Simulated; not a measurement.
# Ir4P6, a composed functional: a self-consistent calculation at fixed positions

Program: an electronic-structure code (development build), plane waves with its own PAW datasets. The cell is a known structure type with other elements put in, at an estimated volume. It was generated, and needn't be a real material.

## Input

Lengths are in Å, energies in eV and positions fractional. Keys for the starting density, mixing and convergence are left out.

```yaml
crystal:
  lattice:
    - [5.629939, 0.0, 0.0]
    - [2.814969, -6.932516, 0.0]
    - [1.415954, 0.0, -4.258992]
  atoms:
    - { symbol: Ir, position: [0.1086, 0.7828, 0.0] }
    - { symbol: Ir, position: [0.8914, 0.2172, 0.0] }
    - { symbol: Ir, position: [0.5, 0.5, 0.5] }
    - { symbol: Ir, position: [0.0, 0.5, 0.5] }
    - { symbol: P, position: [0.6848, 0.0, 0.526] }
    - { symbol: P, position: [0.3152, 0.0, 0.474] }
    - { symbol: P, position: [0.5526, 0.2422, 0.8188] }
    - { symbol: P, position: [0.2052, 0.2422, 0.1812] }
    - { symbol: P, position: [0.4474, 0.7578, 0.1812] }
    - { symbol: P, position: [0.7948, 0.7578, 0.8188] }
kpoints:
  mp_grid: { grid: [2, 2, 3], shift: [0, 0, 0] }
magnetization:
  spin_polarized: false
scf:
  occupations: { method: fermi_dirac, width: 0.0711 }
hamiltonian:
  pseudopotentials: { kind: paw }
  xc:
    exchange: pbe
    correlation: pbe
    exx: { coeff: 0.425, omega: 0.257 }
basis:
  ecutwfc: 420
```

## Result

The hybrid ran on the mesh above. Its free energy and density were then corrected to a 4×3×4 mesh, by adding the change that a PBE run showed between the two meshes.

- Free energy: -52289.7755 eV per cell, -5228.9775 eV per atom (its zero depends on the PAW datasets)
- Valence electrons: 98
- k-points at the start of the run: 6
- Spin: not polarised

Electrons near each atom are the smooth valence density's integral over a sphere (radii in Å: Ir 1.40, P 1.39). The spheres may overlap, only waves up to 11 Å⁻¹ are summed, and the values aren't ionic charges.

| Atom | Electrons |
|---|---|
| Ir 1 | 16.07 |
| Ir 2 | 16.07 |
| Ir 3 | 16.04 |
| Ir 4 | 16.03 |
| P 5 | 5.05 |
| P 6 | 5.05 |
| P 7 | 5.50 |
| P 8 | 5.50 |
| P 9 | 5.50 |
| P 10 | 5.50 |

Long-wave Fourier components of the smooth valence density, as its integral over the cell times exp(-iG·r), in electrons:

| h k l | d, Å | Re | Im |
|---|---|---|---|
| 0 1 0 | 6.933 | -15.4 | 0.00 |
| 1 1 0 | 4.985 | 14.3 | 0.00 |
| 1 0 0 | 4.985 | 14.3 | 0.00 |
| 0 0 1 | 4.259 | -0.71 | 0.00 |
| 1 0 1 | 3.845 | 12.5 | 0.00 |
| 1 1 1 | 3.845 | 12.5 | 0.00 |
| 0 1 1 | 3.629 | 23.6 | 0.00 |
| 0 1 -1 | 3.629 | 23.6 | 0.00 |
| 1 -1 0 | 3.495 | -9.42 | 0.00 |
| 1 2 0 | 3.495 | -9.43 | 0.00 |
| 0 2 0 | 3.466 | -2.89 | 0.00 |
| 1 -1 1 | 3.025 | -3.79 | 0.00 |
| 1 2 1 | 3.025 | -3.79 | 0.00 |
| 1 0 -1 | 2.850 | 19.3 | 0.00 |

This state isn't known to be the ground state.
